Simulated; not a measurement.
# MgN2Be2TlSe2Co2, r2SCAN: a self-consistent calculation at fixed positions

Program: an electronic-structure code (development build), plane waves with its own PAW datasets. The cell is a stack of two films. It was generated, and needn't be a real material.

## Input

Lengths are in Å, energies in eV and positions fractional. Keys for the starting density, mixing and convergence are left out.

```yaml
crystal:
  lattice:
    - [4.382688, 0.054531, -0.03946]
    - [0.041492, 3.395184, -0.018661]
    - [-0.087835, -0.054591, 9.964715]
  atoms:
    - { symbol: Mg, position: [0.219983, 0.656379, 0.218818] }
    - { symbol: "N", position: [0.505401, 0.639577, 0.0322] }
    - { symbol: "N", position: [0.932603, 0.136967, 0.129249] }
    - { symbol: Be, position: [0.866499, 0.64051, 0.03793] }
    - { symbol: Be, position: [0.616435, 0.191437, 0.13514] }
    - { symbol: Tl, position: [0.549119, 0.766279, 0.408237] }
    - { symbol: Se, position: [0.074355, 0.269391, 0.591356] }
    - { symbol: Se, position: [0.581675, 0.727832, 0.864965] }
    - { symbol: Co, position: [0.595697, 0.232231, 0.730688] }
    - { symbol: Co, position: [0.055822, 0.75629, 0.713808] }
kpoints:
  mp_grid: { grid: [4, 5, 2], shift: [0.5, 0.0, 0.5] }
magnetization:
  spin_polarized: false
scf:
  occupations: { method: methfessel_paxton, width: 0.0217 }
  lower_state_search: "off"
hamiltonian:
  pseudopotentials: { kind: paw }
  xc: r2scan
basis:
  ecutwfc: 500
```

## Result

- Free energy: -35557.1615 eV per cell, -3555.7162 eV per atom (its zero depends on the PAW datasets)
- Energy extrapolated to zero smearing: -35557.1612 eV per cell
- Valence electrons: 103
- k-points at the start of the run: 20
- Spin: not polarised

Electrons near each atom are the smooth valence density's integral over a sphere (radii in Å: Mg 1.40, N 1.02, Be 1.31, Tl 1.40, Se 1.40, Co 1.39). The spheres may overlap, only waves up to 11 Å⁻¹ are summed, and the values aren't ionic charges.

| Atom | Electrons |
|---|---|
| Mg 1 | 9.30 |
| N 2 | 5.18 |
| N 3 | 5.05 |
| Be 4 | 3.06 |
| Be 5 | 3.48 |
| Tl 6 | 11.33 |
| Se 7 | 15.59 |
| Se 8 | 16.06 |
| Co 9 | 17.06 |
| Co 10 | 17.23 |

Long-wave Fourier components of the smooth valence density, as its integral over the cell times exp(-iG·r), in electrons:

| h k l | d, Å | Re | Im |
|---|---|---|---|
| 0 0 1 | 9.963 | -5.79 | 30.0 |
| 0 0 2 | 4.981 | -23.4 | -11.3 |
| 1 0 0 | 4.381 | -5.79 | 2.00 |
| 1 0 -1 | 4.037 | -3.14 | 6.72 |
| 1 0 1 | 3.985 | -21.2 | 8.56 |
| 0 1 0 | 3.394 | -4.36 | 13.6 |
| 0 0 3 | 3.321 | 2.47 | -11.7 |
| 1 0 -2 | 3.319 | 10.8 | 33.2 |
| 1 0 2 | 3.261 | -15.3 | -28.9 |
| 0 1 -1 | 3.223 | -8.34 | 9.11 |
| 0 1 1 | 3.203 | 3.57 | 13.4 |
| 0 1 -2 | 2.819 | 21.8 | -4.48 |
| 0 1 2 | 2.791 | -22.8 | -4.72 |
| 1 1 0 | 2.716 | 7.97 | -0.64 |

This state isn't known to be the ground state.
